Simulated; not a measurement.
# Si4Dy2Au4, r2SCAN: a self-consistent calculation at fixed positions

Program: an electronic-structure code (development build), plane waves with its own PAW datasets. The cell is a slab in vacuum. It was generated, and needn't be a real material.

## Input

Lengths are in Å, energies in eV and positions fractional. Keys for the starting density, mixing and convergence are left out.

```yaml
crystal:
  lattice:
    - [4.305762, 0.0, 0.0]
    - [1.878242, 5.502127, 0.0]
    - [0.0, 0.0, 19.788927]
  atoms:
    - { symbol: Si, position: [0.681803, 0.642994, 0.104636] }
    - { symbol: Si, position: [0.820307, 0.342464, 0.307572] }
    - { symbol: Si, position: [0.503167, 0.995431, 0.147044] }
    - { symbol: Si, position: [0.649025, 0.707704, 0.350752] }
    - { symbol: Dy, position: [0.011761, 0.977243, 0.027017] }
    - { symbol: Dy, position: [0.172949, 0.666942, 0.229003] }
    - { symbol: Au, position: [0.302375, 0.386611, 0.078811] }
    - { symbol: Au, position: [0.443214, 0.080367, 0.277006] }
    - { symbol: Au, position: [0.881314, 0.237144, 0.17598] }
    - { symbol: Au, position: [0.021102, 0.948929, 0.376831] }
kpoints:
  mp_grid: { grid: [5, 3, 1], shift: [0.5, 0.0, 0.0] }
magnetization:
  spin_polarized: false
scf:
  occupations: { method: fermi_dirac }
  lower_state_search: standard
hamiltonian:
  pseudopotentials: { kind: paw }
  xc: r2scan
basis:
  ecutwfc: 500
```

## Result

- Free energy: -76438.7728 eV per cell, -7643.8773 eV per atom (its zero depends on the PAW datasets)
- Energy extrapolated to zero smearing: -76438.4080 eV per cell
- Valence electrons: 132
- k-points at the start of the run: 8
- Spin: not polarised

Electrons near each atom are the smooth valence density's integral over a sphere (radii in Å: Si 1.40, Dy 1.40, Au 1.40). The spheres may overlap, only waves up to 11 Å⁻¹ are summed, and the values aren't ionic charges.

| Atom | Electrons |
|---|---|
| Si 1 | 3.55 |
| Si 2 | 3.48 |
| Si 3 | 3.69 |
| Si 4 | 3.45 |
| Dy 5 | 17.74 |
| Dy 6 | 17.76 |
| Au 7 | 17.93 |
| Au 8 | 17.98 |
| Au 9 | 17.99 |
| Au 10 | 17.85 |

Long-wave Fourier components of the smooth valence density, as its integral over the cell times exp(-iG·r), in electrons:

| h k l | d, Å | Re | Im |
|---|---|---|---|
| 0 0 1 | 19.789 | 32.0 | -92.5 |
| 0 0 2 | 9.895 | -21.7 | -18.0 |
| 0 0 3 | 6.596 | 14.8 | -7.70 |
| 0 1 0 | 5.502 | 25.5 | -10.0 |
| 0 1 1 | 5.301 | -14.5 | -27.3 |
| 0 1 -1 | 5.301 | 0.13 | 0.06 |
| 0 0 4 | 4.947 | 6.55 | -14.7 |
| 0 1 2 | 4.809 | -14.7 | 23.1 |
| 0 1 -2 | 4.809 | 20.8 | -21.6 |
| 0 1 3 | 4.225 | 21.2 | 7.48 |
| 0 1 -3 | 4.225 | 32.2 | 11.8 |
| 1 0 0 | 4.075 | 25.4 | -20.0 |
| 1 0 1 | 3.991 | -6.45 | -19.4 |
| 1 0 -1 | 3.991 | 20.0 | 2.78 |

This state isn't known to be the ground state.
